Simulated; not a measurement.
# LiCd, r2SCAN: a self-consistent calculation at fixed positions

Program: an electronic-structure code (development build), plane waves with its own PAW datasets. The system is an isolated atom, molecule or cluster in a periodic box.

## Input

Lengths are in Å, energies in eV and positions fractional. Keys for the starting density, mixing and convergence are left out.

```yaml
crystal:
  lattice:
    - [11.14416, 0.0, 0.0]
    - [0.0, 12.735749, 0.0]
    - [0.0, 0.0, 13.591629]
  atoms:
    - { symbol: Li, position: [0.784192, 0.002639, 0.439454] }
    - { symbol: Cd, position: [0.952916, 0.088856, 0.261726] }
kpoints:
  mp_grid: { grid: [1, 1, 1], shift: [0.0, 0.0, 0.0] }
magnetization:
  spin_polarized: false
scf:
  occupations: { method: gaussian, width: 0.1768 }
  lower_state_search: "off"
hamiltonian:
  pseudopotentials: { kind: paw }
  xc: r2scan
basis:
  ecutwfc: 500
```

## Result

- Free energy: -8470.6501 eV per cell, -4235.3251 eV per atom (its zero depends on the PAW datasets)
- Energy extrapolated to zero smearing: -8470.6002 eV per cell
- Valence electrons: 23
- k-points at the start of the run: 1
- Spin: not polarised

Electrons near each atom are the smooth valence density's integral over a sphere (radii in Å: Li 1.40, Cd 1.40). The spheres may overlap, only waves up to 11 Å⁻¹ are summed, and the values aren't ionic charges.

| Atom | Electrons |
|---|---|
| Li 1 | 2.21 |
| Cd 2 | 18.60 |

Long-wave Fourier components of the smooth valence density, as its integral over the cell times exp(-iG·r), in electrons:

| h k l | d, Å | Re | Im |
|---|---|---|---|
| 0 0 1 | 13.592 | -4.02 | -20.6 |
| 0 1 0 | 12.736 | 19.3 | -10.4 |
| 1 0 0 | 11.144 | 19.1 | 8.30 |
| 0 1 1 | 9.293 | -13.7 | -16.4 |
| 0 1 -1 | 9.293 | 6.46 | 17.9 |
| 1 0 1 | 8.618 | 4.60 | -21.0 |
| 1 0 -1 | 8.618 | -8.31 | 15.5 |
| 1 1 0 | 8.387 | 18.8 | -2.39 |
| 1 -1 0 | 8.387 | 12.9 | 16.8 |
| 1 1 1 | 7.137 | -5.74 | -19.9 |
| 1 1 -1 | 7.137 | 1.98 | 16.1 |
| 1 -1 1 | 7.137 | 13.5 | -15.6 |
| 1 -1 -1 | 7.137 | -16.2 | 9.01 |
| 0 0 2 | 6.796 | -16.4 | 4.40 |

This state isn't known to be the ground state.
